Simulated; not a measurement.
# Ba2Cr2S4, PBE with spin-orbit coupling: a self-consistent calculation at fixed positions

Program: an electronic-structure code (development build), plane waves with its own PAW datasets. The cell is strained, with displaced atoms. It was generated, and needn't be a real material.

## Input

Lengths are in Å, energies in eV and positions fractional. Keys for the starting density, mixing and convergence are left out.

```yaml
crystal:
  lattice:
    - [4.165356, -0.047839, -0.032867]
    - [-0.053832, 4.773684, 0.016015]
    - [-0.072843, 0.031542, 9.373995]
  atoms:
    - { symbol: Ba, position: [0.240324, 0.746472, 0.311956] }
    - { symbol: Ba, position: [0.745617, 0.224456, 0.674623] }
    - { symbol: Cr, position: [0.773274, 0.260638, 0.088702] }
    - { symbol: Cr, position: [0.259604, 0.761175, 0.902839] }
    - { symbol: S, position: [0.73287, 0.772642, 0.038309] }
    - { symbol: S, position: [0.2169, 0.236937, 0.917983] }
    - { symbol: S, position: [0.739403, 0.23496, 0.324042] }
    - { symbol: S, position: [0.2243, 0.746261, 0.644362] }
kpoints:
  mp_grid: { grid: [4, 4, 2], shift: [0.5, 0.5, 0.0] }
magnetization:
  noncollinear: true
  spin_orbit: true
scf:
  occupations: { method: fermi_dirac }
hamiltonian:
  pseudopotentials: { kind: paw_fr }
  xc: pbe
total_charge: -2
basis:
  ecutwfc: 420
```

## Result

- Free energy: -22260.4176 eV per cell, -2782.5522 eV per atom (its zero depends on the PAW datasets)
- Energy extrapolated to zero smearing: -22260.2081 eV per cell
- Valence electrons: 74
- k-points at the start of the run: 16
- Spin: spinor wavefunctions, with every site's spin moment under 0.01 μB

Electrons near each atom are the smooth valence density's integral over a sphere (radii in Å: Ba 1.40, Cr 1.40, S 1.32). The spheres may overlap, only waves up to 11 Å⁻¹ are summed, and the values aren't ionic charges.

| Atom | Electrons |
|---|---|
| Ba 1 | 7.50 |
| Ba 2 | 7.51 |
| Cr 3 | 13.53 |
| Cr 4 | 13.56 |
| S 5 | 5.57 |
| S 6 | 5.56 |
| S 7 | 5.53 |
| S 8 | 5.46 |

Long-wave Fourier components of the smooth valence density, as its integral over the cell times exp(-iG·r), in electrons:

| h k l | d, Å | Re | Im |
|---|---|---|---|
| 0 0 1 | 9.373 | 19.2 | 1.10 |
| 0 1 0 | 4.773 | 2.22 | 0.06 |
| 0 0 2 | 4.686 | 3.53 | 0.76 |
| 0 1 1 | 4.264 | -5.93 | 1.13 |
| 0 1 -1 | 4.242 | 6.72 | -1.65 |
| 1 0 0 | 4.164 | 1.94 | -0.02 |
| 1 0 -1 | 3.828 | -10.9 | 1.33 |
| 1 0 1 | 3.784 | 12.4 | 0.38 |
| 0 1 2 | 3.355 | -14.9 | 1.82 |
| 0 1 -2 | 3.333 | 14.8 | -0.25 |
| 1 -1 0 | 3.174 | -27.2 | 1.84 |
| 1 0 -2 | 3.137 | -21.5 | 2.99 |
| 0 0 3 | 3.124 | 11.0 | 3.22 |
| 1 1 0 | 3.103 | 26.2 | -2.12 |

A later search on this cell and these settings reached a state 217 meV per atom lower, so the state above isn't the ground state.
